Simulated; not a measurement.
# Mg3Tb, a composed functional: a self-consistent calculation at fixed positions

Program: an electronic-structure code (development build), plane waves with its own PAW datasets. The cell is a known structure type with other elements put in, at an estimated volume. It was generated, and needn't be a real material.

## Input

Lengths are in Å, energies in eV and positions fractional. Keys for the starting density, mixing and convergence are left out.

```yaml
crystal:
  lattice:
    - [0.0, 3.64606416, 3.64606416]
    - [3.64606416, 0.0, 3.64606416]
    - [3.64606416, 3.64606416, 0.0]
  atoms:
    - { symbol: Mg, position: [0.5, 0.5, 0.5] }
    - { symbol: Tb, position: [0.0, 0.0, 0.0], spin: 4.2 }
    - { symbol: Mg, position: [0.25, 0.25, 0.25] }
    - { symbol: Mg, position: [0.75, 0.75, 0.75] }
  symmetry: { detect: false, time_reversal: true }
kpoints:
  mp_grid: { grid: [3, 3, 3], shift: [0, 0, 0] }
magnetization:
  spin_polarized: true
scf:
  occupations: { method: fermi_dirac, width: 0.0415 }
hamiltonian:
  pseudopotentials: { kind: paw }
  xc: { exchange: pbesol, correlation: pbesol, exx: { coeff: 0.105 } }
basis:
  ecutwfc: 420
```

## Result

The hybrid ran on the mesh above. Its free energy and density were then corrected to a 4×4×4 mesh, by adding the change that a PBEsol run showed between the two meshes.

- Free energy: -15590.8193 eV per cell, -3897.7048 eV per atom (its zero depends on the PAW datasets)
- Valence electrons: 49
- k-points at the start of the run: 14
- Spin: collinear
- Total spin moment of the cell: about 6.1 μB

Electrons near each atom are the smooth valence density's integral over a sphere (radii in Å: Mg 1.40, Tb 1.40). The spheres may overlap, only waves up to 11 Å⁻¹ are summed, and the values aren't ionic charges. The spin moments are the program's own, from other spheres that don't overlap.

| Atom | Electrons | Spin moment, μB |
|---|---|---|
| Mg 1 | 8.88 | -0.03 |
| Tb 2 | 16.71 | 6.14 |
| Mg 3 | 8.96 | 0.03 |
| Mg 4 | 8.96 | 0.03 |

Long-wave Fourier components of the smooth valence density, as its integral over the cell times exp(-iG·r), in electrons:

| h k l | d, Å | Re | Im |
|---|---|---|---|
| 0 1 0 | 4.210 | 6.03 | 0.00 |
| 1 0 0 | 4.210 | 6.02 | 0.00 |
| 0 0 1 | 4.210 | 6.03 | 0.00 |
| 1 1 1 | 4.210 | 6.02 | 0.00 |
| 1 1 0 | 3.646 | 5.34 | 0.00 |
| 0 1 1 | 3.646 | 5.35 | 0.00 |
| 1 0 1 | 3.646 | 5.34 | 0.00 |
| 1 -1 0 | 2.578 | 29.8 | 0.00 |
| 0 1 -1 | 2.578 | 29.8 | 0.00 |
| 1 0 -1 | 2.578 | 29.8 | 0.00 |
| 1 2 1 | 2.578 | 29.8 | 0.00 |
| 2 1 1 | 2.578 | 29.8 | 0.00 |
| 1 1 2 | 2.578 | 29.8 | 0.00 |
| 0 2 1 | 2.199 | 2.55 | 0.00 |

This state isn't known to be the ground state. An open f shell has many self-consistent states, and a run often ends in a higher one.
